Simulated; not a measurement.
# O6Ga2In2, BLYP: a self-consistent calculation at fixed positions

Program: an electronic-structure code (development build), plane waves with its own PAW datasets. The cell is strained, with displaced atoms. It was generated, and needn't be a real material.

## Input

Lengths are in Å, energies in eV and positions fractional. Keys for the starting density, mixing and convergence are left out.

```yaml
crystal:
  lattice:
    - [1.664972, 2.89316, 0.001307]
    - [-1.636543, 2.876746, -0.005263]
    - [0.023894, -0.008308, 11.921337]
  atoms:
    - { symbol: O, position: [0.357963, 0.28351, 0.090135] }
    - { symbol: O, position: [0.699043, 0.636428, 0.583023] }
    - { symbol: O, position: [0.371288, 0.348467, 0.40595] }
    - { symbol: O, position: [0.677371, 0.659892, 0.923559] }
    - { symbol: O, position: [0.042963, 0.980931, 0.246931] }
    - { symbol: O, position: [0.01753, 0.990916, 0.742043] }
    - { symbol: Ga, position: [0.396513, 0.354678, 0.259962] }
    - { symbol: Ga, position: [0.634593, 0.674282, 0.747488] }
    - { symbol: In, position: [0.036146, 0.965041, 0.99887] }
    - { symbol: In, position: [0.996217, 0.971308, 0.515598] }
kpoints:
  mp_grid: { grid: [6, 6, 2], shift: [0.0, 0.5, 0.0] }
magnetization:
  spin_polarized: false
scf:
  occupations: { method: fermi_dirac }
  lower_state_search: "off"
hamiltonian:
  pseudopotentials: { kind: paw }
  xc: blyp
basis:
  ecutwfc: 420
```

## Result

- Free energy: -22229.2811 eV per cell, -2222.9281 eV per atom (its zero depends on the PAW datasets)
- Energy extrapolated to zero smearing: -22229.2781 eV per cell
- Valence electrons: 88
- k-points at the start of the run: 36
- Spin: not polarised

Electrons near each atom are the smooth valence density's integral over a sphere (radii in Å: O 0.95, Ga 1.40, In 1.40). The spheres may overlap, only waves up to 11 Å⁻¹ are summed, and the values aren't ionic charges.

| Atom | Electrons |
|---|---|
| O 1 | 5.72 |
| O 2 | 5.84 |
| O 3 | 5.79 |
| O 4 | 5.76 |
| O 5 | 5.81 |
| O 6 | 5.81 |
| Ga 7 | 13.45 |
| Ga 8 | 12.95 |
| In 9 | 11.76 |
| In 10 | 11.73 |

Long-wave Fourier components of the smooth valence density, as the integral over the cell of the density times exp(-iG·r), in electrons:

| h k l | d, Å | Re | Im |
|---|---|---|---|
| 0 0 1 | 11.921 | -0.85 | 0.41 |
| 0 0 2 | 5.961 | -1.80 | -1.79 |
| 0 0 3 | 3.974 | 4.25 | 2.79 |
| 0 0 4 | 2.980 | 30.9 | -3.03 |
| 1 1 0 | 2.885 | 12.0 | 1.29 |
| 1 0 0 | 2.878 | 1.11 | -0.36 |
| 0 1 0 | 2.853 | 4.92 | 3.68 |
| 1 1 -1 | 2.805 | -25.7 | 0.07 |
| 1 1 1 | 2.803 | 22.4 | -5.29 |
| 1 0 1 | 2.799 | -20.0 | 1.69 |
| 1 0 -1 | 2.796 | 19.8 | -5.47 |
| 0 1 -1 | 2.777 | 23.9 | -1.10 |
| 0 1 1 | 2.772 | -20.0 | 1.75 |
| 1 1 -2 | 2.598 | 6.19 | 0.67 |

This state isn't known to be the ground state.
